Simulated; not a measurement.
# CsCrP2S7, r2SCAN: a self-consistent calculation at fixed positions

Program: an electronic-structure code (development build), plane waves with its own PAW datasets. The cell is strained, with displaced atoms. It was generated, and needn't be a real material.

## Input

Lengths are in Å, energies in eV and positions fractional. Keys for the starting density, mixing and convergence are left out.

```yaml
crystal:
  lattice:
    - [4.281201, 4.805332, 0.005668]
    - [4.338272, -4.856668, 0.011782]
    - [0.879307, -0.001032, -6.790751]
  atoms:
    - { symbol: Cs, position: [0.912339, 0.114681, 0.007976] }
    - { symbol: Cr, position: [0.475636, 0.512612, 0.510845] }
    - { symbol: P, position: [0.922564, 0.667286, 0.554769] }
    - { symbol: P, position: [0.347666, 0.043676, 0.422276] }
    - { symbol: S, position: [0.663624, 0.638676, 0.76392] }
    - { symbol: S, position: [0.36544, 0.326547, 0.234237] }
    - { symbol: S, position: [0.847846, 0.525206, 0.309961] }
    - { symbol: S, position: [0.482223, 0.140519, 0.654288] }
    - { symbol: S, position: [0.201067, 0.550195, 0.711809] }
    - { symbol: S, position: [0.445652, 0.820247, 0.260493] }
    - { symbol: S, position: [0.000776, 0.988785, 0.504561] }
kpoints:
  mp_grid: { grid: [3, 3, 3], shift: [0.0, 0.5, 0.0] }
magnetization:
  spin_polarized: false
scf:
  occupations: { method: fermi_dirac }
  lower_state_search: "off"
hamiltonian:
  pseudopotentials: { kind: paw }
  xc: r2scan
basis:
  ecutwfc: 500
```

## Result

- Free energy: -16932.9730 eV per cell, -1539.3612 eV per atom (its zero depends on the PAW datasets)
- Energy extrapolated to zero smearing: -16932.8596 eV per cell
- Valence electrons: 75
- k-points at the start of the run: 14
- Spin: not polarised

Electrons near each atom are the smooth valence density's integral over a sphere (radii in Å: Cs 1.40, Cr 1.40, P 1.39, S 1.32). The spheres may overlap, only waves up to 11 Å⁻¹ are summed, and the values aren't ionic charges.

| Atom | Electrons |
|---|---|
| Cs 1 | 6.68 |
| Cr 2 | 13.39 |
| P 3 | 5.19 |
| P 4 | 5.36 |
| S 5 | 5.42 |
| S 6 | 5.36 |
| S 7 | 5.38 |
| S 8 | 5.47 |
| S 9 | 5.32 |
| S 10 | 5.42 |
| S 11 | 5.46 |

Long-wave Fourier components of the smooth valence density, as its integral over the cell times exp(-iG·r), in electrons:

| h k l | d, Å | Re | Im |
|---|---|---|---|
| 0 0 1 | 6.793 | -23.4 | -0.57 |
| 0 1 0 | 6.441 | -10.6 | 1.53 |
| 1 0 0 | 6.365 | -11.7 | -2.15 |
| 0 1 1 | 4.911 | 8.07 | -9.05 |
| 1 0 1 | 4.882 | 9.88 | 6.65 |
| 1 -1 0 | 4.831 | 14.7 | -1.10 |
| 0 1 -1 | 4.468 | 13.0 | -2.32 |
| 1 0 -1 | 4.439 | 13.5 | 4.40 |
| 1 1 0 | 4.275 | 6.55 | -0.04 |
| 1 -1 1 | 3.939 | -10.2 | 10.2 |
| 1 -1 -1 | 3.934 | -7.51 | 6.94 |
| 1 1 1 | 3.844 | -10.0 | -1.14 |
| 1 1 -1 | 3.428 | 0.65 | -3.84 |
| 0 0 2 | 3.396 | 3.85 | -3.40 |

This state isn't known to be the ground state.
